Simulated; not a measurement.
# GaNBa3, a composed functional: a self-consistent calculation at fixed positions

Program: an electronic-structure code (development build), plane waves with its own PAW datasets. The cell is a known structure type with other elements put in, at an estimated volume. It was generated, and needn't be a real material.

## Input

Lengths are in Å, energies in eV and positions fractional. Keys for the starting density, mixing and convergence are left out.

```yaml
crystal:
  lattice:
    - [5.112028, 0.0, 0.0]
    - [0.0, 5.112028, 0.0]
    - [0.0, 0.0, 5.112028]
  atoms:
    - { symbol: Ga, position: [0.0, 0.0, 0.0] }
    - { symbol: "N", position: [0.5, 0.5, 0.5] }
    - { symbol: Ba, position: [0.5, 0.5, 0.0] }
    - { symbol: Ba, position: [0.0, 0.5, 0.5] }
    - { symbol: Ba, position: [0.5, 0.0, 0.5] }
kpoints:
  mp_grid: { grid: [2, 2, 2], shift: [0, 0, 0] }
magnetization:
  spin_polarized: false
scf:
  occupations: { method: methfessel_paxton, width: 0.0488 }
hamiltonian:
  pseudopotentials: { kind: paw }
  xc: { preset: r2scan0, exx: 0.34 }
basis:
  ecutwfc: 500
```

## Result

The hybrid ran on the mesh above. Its free energy and density were then corrected to a 4×4×4 mesh, by adding the change that an r2SCAN run showed between the two meshes.

- Free energy: -22067.5324 eV per cell, -4413.5065 eV per atom (its zero depends on the PAW datasets)
- Valence electrons: 48
- k-points at the start of the run: 4
- Spin: not polarised

Electrons near each atom are the smooth valence density's integral over a sphere (radii in Å: Ga 1.40, N 1.02, Ba 1.40). The spheres may overlap, only waves up to 11 Å⁻¹ are summed, and the values aren't ionic charges.

| Atom | Electrons |
|---|---|
| Ga 1 | 11.82 |
| N 2 | 4.96 |
| Ba 3 | 7.50 |
| Ba 4 | 7.50 |
| Ba 5 | 7.50 |

Long-wave Fourier components of the smooth valence density, as its integral over the cell times exp(-iG·r), in electrons:

| h k l | d, Å | Re | Im |
|---|---|---|---|
| 0 0 1 | 5.112 | -0.06 | 0.00 |
| 0 1 0 | 5.112 | -0.06 | 0.00 |
| 1 0 0 | 5.112 | -0.06 | 0.00 |
| 0 1 1 | 3.615 | 9.66 | 0.00 |
| 0 1 -1 | 3.615 | 9.66 | 0.00 |
| 1 0 1 | 3.615 | 9.66 | 0.00 |
| 1 0 -1 | 3.615 | 9.66 | 0.00 |
| 1 1 0 | 3.615 | 9.66 | 0.00 |
| 1 -1 0 | 3.615 | 9.66 | 0.00 |
| 1 1 1 | 2.951 | 15.3 | 0.00 |
| 1 1 -1 | 2.951 | 15.3 | 0.00 |
| 1 -1 1 | 2.951 | 15.3 | 0.00 |
| 1 -1 -1 | 2.951 | 15.3 | 0.00 |
| 0 0 2 | 2.556 | 18.6 | 0.00 |

This state isn't known to be the ground state.
